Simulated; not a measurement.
# Pu2P2, PBE +U: a self-consistent calculation at fixed positions

Program: an electronic-structure code (development build), plane waves with its own PAW datasets. The cell is a known structure type with other elements put in, at an estimated volume. It was generated, and needn't be a real material.

## Input

Lengths are in Å, energies in eV and positions fractional. Keys for the starting density, mixing and convergence are left out.

```yaml
crystal:
  lattice:
    - [5.95566157, 2.97783078, 2.97783078]
    - [2.97783078, 5.95566157, 2.97783078]
    - [2.97783078, 2.97783078, 5.95566157]
  atoms:
    - { symbol: Pu, position: [0.0, 0.0, 0.0], spin: 5.0 }
    - { symbol: Pu, position: [0.5, 0.5, 0.5], spin: 5.0 }
    - { symbol: P, position: [0.25, 0.25, 0.25] }
    - { symbol: P, position: [0.75, 0.75, 0.75] }
kpoints:
  mp_grid: { grid: [5, 5, 5], shift: [0.5, 0.5, 0.5] }
magnetization:
  spin_polarized: true
scf:
  occupations: { method: gaussian, width: 0.0368 }
hamiltonian:
  pseudopotentials: { kind: paw }
  xc: pbe
  hubbard:
    projectors: all-electron-ortho-atomic
    sites: [{ species: Pu, l: f, u_eff: 2.09 }]
basis:
  ecutwfc: 420
```

## Result

- Free energy: -31658.1275 eV per cell, -7914.5319 eV per atom (its zero depends on the PAW datasets)
- Energy extrapolated to zero smearing: -31658.1273 eV per cell
- Valence electrons: 42
- k-points at the start of the run: 63 (the crystal's symmetry wasn't imposed)
- Spin: collinear
- Total spin moment of the cell: about 10.0 μB

Electrons near each atom are the smooth valence density's integral over a sphere (radii in Å: Pu 1.40, P 1.39). The spheres may overlap, only waves up to 11 Å⁻¹ are summed, and the values aren't ionic charges. The spin moments are the program's own, from other spheres that don't overlap.

| Atom | Electrons | Spin moment, μB |
|---|---|---|
| Pu 1 | 13.12 | 4.80 |
| Pu 2 | 13.12 | 4.80 |
| P 3 | 4.55 | -0.16 |
| P 4 | 4.55 | -0.16 |

Long-wave Fourier components of the smooth valence density, as the integral over the cell of the density times exp(-iG·r), in electrons:

| h k l | d, Å | Re | Im |
|---|---|---|---|
| 0 1 1 | 3.438 | 12.6 | 0.00 |
| 1 0 1 | 3.438 | 12.6 | 0.00 |
| 1 1 0 | 3.438 | 12.6 | 0.00 |
| 2 2 2 | 3.438 | 12.6 | 0.00 |
| 1 1 2 | 2.978 | 18.3 | 0.00 |
| 1 2 1 | 2.978 | 18.3 | 0.00 |
| 2 1 1 | 2.978 | 18.3 | 0.00 |
| 1 0 -1 | 2.106 | 8.95 | 0.00 |
| 1 -1 0 | 2.106 | 8.91 | 0.00 |
| 0 1 -1 | 2.106 | 8.91 | 0.00 |
| 2 3 3 | 2.106 | 8.91 | 0.00 |
| 3 2 3 | 2.106 | 8.96 | 0.00 |
| 3 3 2 | 2.106 | 8.91 | 0.00 |
| 0 0 2 | 1.796 | 5.20 | 0.00 |

This state isn't known to be the ground state. An open f shell has many self-consistent states, and a run often ends in a higher one.
